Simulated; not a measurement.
# Cs2PdC2, r2SCAN: a self-consistent calculation at fixed positions

Program: an electronic-structure code (development build), plane waves with its own PAW datasets. The cell is strained, with displaced atoms. It was generated, and needn't be a real material.

## Input

Lengths are in Å, energies in eV and positions fractional. Keys for the starting density, mixing and convergence are left out.

```yaml
crystal:
  lattice:
    - [2.81357, 5.007534, -0.20503]
    - [-2.910422, 5.063451, -0.114555]
    - [-0.08523, -0.173816, 5.194353]
  atoms:
    - { symbol: Cs, position: [0.330764, 0.335842, 0.274756] }
    - { symbol: Cs, position: [0.661832, 0.666658, 0.725361] }
    - { symbol: Pd, position: [0.002163, 0.996836, 0.998493] }
    - { symbol: C, position: [0.000617, 0.99867, 0.383692] }
    - { symbol: C, position: [0.997365, 0.004109, 0.616501] }
kpoints:
  mp_grid: { grid: [4, 4, 4], shift: [0.5, 0.5, 0.0] }
magnetization:
  spin_polarized: false
scf:
  occupations: { method: fermi_dirac, width: 0.0279 }
  lower_state_search: "off"
hamiltonian:
  pseudopotentials: { kind: paw }
  xc: r2scan
basis:
  ecutwfc: 500
```

## Result

- Free energy: -18861.0543 eV per cell, -3772.2109 eV per atom (its zero depends on the PAW datasets)
- Energy extrapolated to zero smearing: -18861.0543 eV per cell
- Valence electrons: 44
- k-points at the start of the run: 32
- Spin: not polarised

Electrons near each atom are the smooth valence density's integral over a sphere (radii in Å: Cs 1.40, Pd 1.40, C 1.06). The spheres may overlap, only waves up to 11 Å⁻¹ are summed, and the values aren't ionic charges.

| Atom | Electrons |
|---|---|
| Cs 1 | 6.69 |
| Cs 2 | 6.69 |
| Pd 3 | 17.61 |
| C 4 | 4.42 |
| C 5 | 4.43 |

Long-wave Fourier components of the smooth valence density, as its integral over the cell times exp(-iG·r), in electrons:

| h k l | d, Å | Re | Im |
|---|---|---|---|
| 0 0 1 | 5.184 | 8.58 | 0.15 |
| 1 1 0 | 5.027 | 16.7 | -0.01 |
| 0 1 0 | 5.018 | 16.4 | 0.29 |
| 1 0 0 | 4.928 | 16.4 | -0.30 |
| 1 1 -1 | 3.733 | 2.41 | -0.14 |
| 1 0 -1 | 3.685 | 17.1 | -0.16 |
| 0 1 -1 | 3.612 | 16.7 | 0.12 |
| 0 1 1 | 3.599 | 2.78 | 0.48 |
| 1 1 1 | 3.496 | 16.3 | 0.33 |
| 1 0 1 | 3.468 | 2.83 | -0.21 |
| 1 2 0 | 2.918 | 21.4 | 0.29 |
| 2 1 0 | 2.865 | 20.9 | 0.14 |
| 1 -1 0 | 2.860 | 20.9 | -0.14 |
| 0 0 2 | 2.592 | 6.83 | 0.20 |

This state isn't known to be the ground state.
